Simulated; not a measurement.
# KMgF3, a composed functional: a self-consistent calculation at fixed positions

Program: an electronic-structure code (development build), plane waves with its own PAW datasets. The cell is strained, with displaced atoms. It was generated, and needn't be a real material.

## Input

Lengths are in Å, energies in eV and positions fractional. Keys for the starting density, mixing and convergence are left out.

```yaml
crystal:
  lattice:
    - [3.979334, 0.000141, -0.003813]
    - [0.000141, 3.979954, -0.000517]
    - [-0.003813, -0.000517, 3.97178]
  atoms:
    - { symbol: K, position: [0.503632, 0.453132, 0.530447] }
    - { symbol: Mg, position: [0.99498, 0.94457, 0.967113] }
    - { symbol: F, position: [0.458793, 0.995879, 0.017265] }
    - { symbol: F, position: [0.97523, 0.461898, 0.990063] }
    - { symbol: F, position: [0.981873, 0.988234, 0.5096] }
kpoints:
  mp_grid: { grid: [5, 5, 5], shift: [0.5, 0.5, 0.0] }
magnetization:
  spin_polarized: false
scf:
  occupations: { method: gaussian, width: 0.0204 }
  lower_state_search: "off"
hamiltonian:
  pseudopotentials: { kind: paw }
  xc: { exchange: rpbe, correlation: pbe }
basis:
  ecutwfc: 420
```

## Result

- Free energy: -5907.3075 eV per cell, -1181.4615 eV per atom (its zero depends on the PAW datasets)
- Energy extrapolated to zero smearing: -5907.3075 eV per cell
- Valence electrons: 40
- k-points at the start of the run: 63
- Spin: not polarised

Electrons near each atom are the smooth valence density's integral over a sphere (radii in Å: K 1.40, Mg 1.40, F 0.96). The spheres may overlap, only waves up to 11 Å⁻¹ are summed, and the values aren't ionic charges.

| Atom | Electrons |
|---|---|
| K 1 | 7.89 |
| Mg 2 | 10.15 |
| F 3 | 6.78 |
| F 4 | 6.78 |
| F 5 | 6.79 |

Long-wave Fourier components of the smooth valence density, as its integral over the cell times exp(-iG·r), in electrons:

| h k l | d, Å | Re | Im |
|---|---|---|---|
| 0 1 0 | 3.980 | 7.78 | 0.00 |
| 1 0 0 | 3.979 | 7.91 | 0.45 |
| 0 0 1 | 3.972 | 7.73 | 2.90 |
| 1 1 0 | 2.814 | 6.17 | 1.25 |
| 1 -1 0 | 2.814 | 5.88 | -4.24 |
| 1 0 -1 | 2.814 | 6.54 | -2.81 |
| 0 1 -1 | 2.812 | 5.75 | 2.24 |
| 0 1 1 | 2.811 | 5.45 | 2.04 |
| 1 0 1 | 2.808 | 5.92 | 0.69 |
| 1 1 -1 | 2.298 | -10.3 | -5.03 |
| 1 -1 -1 | 2.297 | -11.8 | -4.05 |
| 1 -1 1 | 2.295 | -10.8 | 0.73 |
| 1 1 1 | 2.295 | -11.8 | -0.26 |
| 0 2 0 | 1.990 | 18.4 | 7.97 |

This state isn't known to be the ground state.
